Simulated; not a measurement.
# B4Y2C4, PBE: a self-consistent calculation at fixed positions

Program: an electronic-structure code (development build), plane waves with its own PAW datasets. The cell is a known structure type with other elements put in, then strained and with its atoms displaced. It was generated, and needn't be a real material.

## Input

Lengths are in Å, energies in eV and positions fractional. Keys for the starting density, mixing and convergence are left out.

```yaml
crystal:
  lattice:
    - [5.313741, 0.186122, -0.063693]
    - [0.186122, 5.587331, 0.050745]
    - [-0.041545, 0.033099, 3.479528]
  atoms:
    - { symbol: B, position: [0.361666, 0.857933, 0.481899] }
    - { symbol: B, position: [0.153672, 0.364793, 0.469745] }
    - { symbol: B, position: [0.627049, 0.127615, 0.507712] }
    - { symbol: B, position: [0.856037, 0.641755, 0.50751] }
    - { symbol: "Y", position: [0.013792, 0.989658, 0.998364] }
    - { symbol: "Y", position: [0.494577, 0.514545, 0.984362] }
    - { symbol: C, position: [0.16359, 0.656253, 0.484804] }
    - { symbol: C, position: [0.331587, 0.167846, 0.504556] }
    - { symbol: C, position: [0.855811, 0.326666, 0.50888] }
    - { symbol: C, position: [0.668004, 0.841267, 0.482686] }
kpoints:
  mp_grid: { grid: [4, 3, 5], shift: [0.0, 0.5, 0.0] }
magnetization:
  spin_polarized: false
scf:
  occupations: { method: fermi_dirac }
  lower_state_search: "off"
hamiltonian:
  pseudopotentials: { kind: paw }
  xc: pbe
basis:
  ecutwfc: 420
```

## Result

- Free energy: -9327.8606 eV per cell, -932.7861 eV per atom (its zero depends on the PAW datasets)
- Energy extrapolated to zero smearing: -9327.8415 eV per cell
- Valence electrons: 50
- k-points at the start of the run: 31
- Spin: not polarised

Electrons near each atom are the smooth valence density's integral over a sphere (radii in Å: B 1.15, Y 1.40, C 1.06). The spheres may overlap, only waves up to 11 Å⁻¹ are summed, and the values aren't ionic charges.

| Atom | Electrons |
|---|---|
| B 1 | 3.56 |
| B 2 | 3.97 |
| B 3 | 3.55 |
| B 4 | 3.70 |
| Y 5 | 9.02 |
| Y 6 | 9.02 |
| C 7 | 4.22 |
| C 8 | 4.37 |
| C 9 | 4.02 |
| C 10 | 4.37 |

Long-wave Fourier components of the smooth valence density, as its integral over the cell times exp(-iG·r), in electrons:

| h k l | d, Å | Re | Im |
|---|---|---|---|
| 0 1 0 | 5.577 | 0.16 | 1.24 |
| 1 0 0 | 5.303 | 0.13 | -1.44 |
| 1 1 0 | 3.982 | 6.92 | -0.21 |
| 1 -1 0 | 3.718 | 7.26 | 0.62 |
| 0 0 1 | 3.478 | -5.22 | 0.00 |
| 0 1 1 | 2.978 | 0.41 | 0.48 |
| 1 0 -1 | 2.942 | 0.29 | 0.12 |
| 0 1 -1 | 2.925 | -0.51 | 1.32 |
| 1 0 1 | 2.876 | -0.51 | -0.75 |
| 0 2 0 | 2.788 | 4.35 | -0.36 |
| 2 0 0 | 2.652 | 4.18 | -0.25 |
| 1 1 -1 | 2.625 | 13.1 | -1.35 |
| 1 1 1 | 2.614 | 13.4 | 0.12 |
| 1 -1 -1 | 2.580 | 11.6 | -1.16 |

This state isn't known to be the ground state.
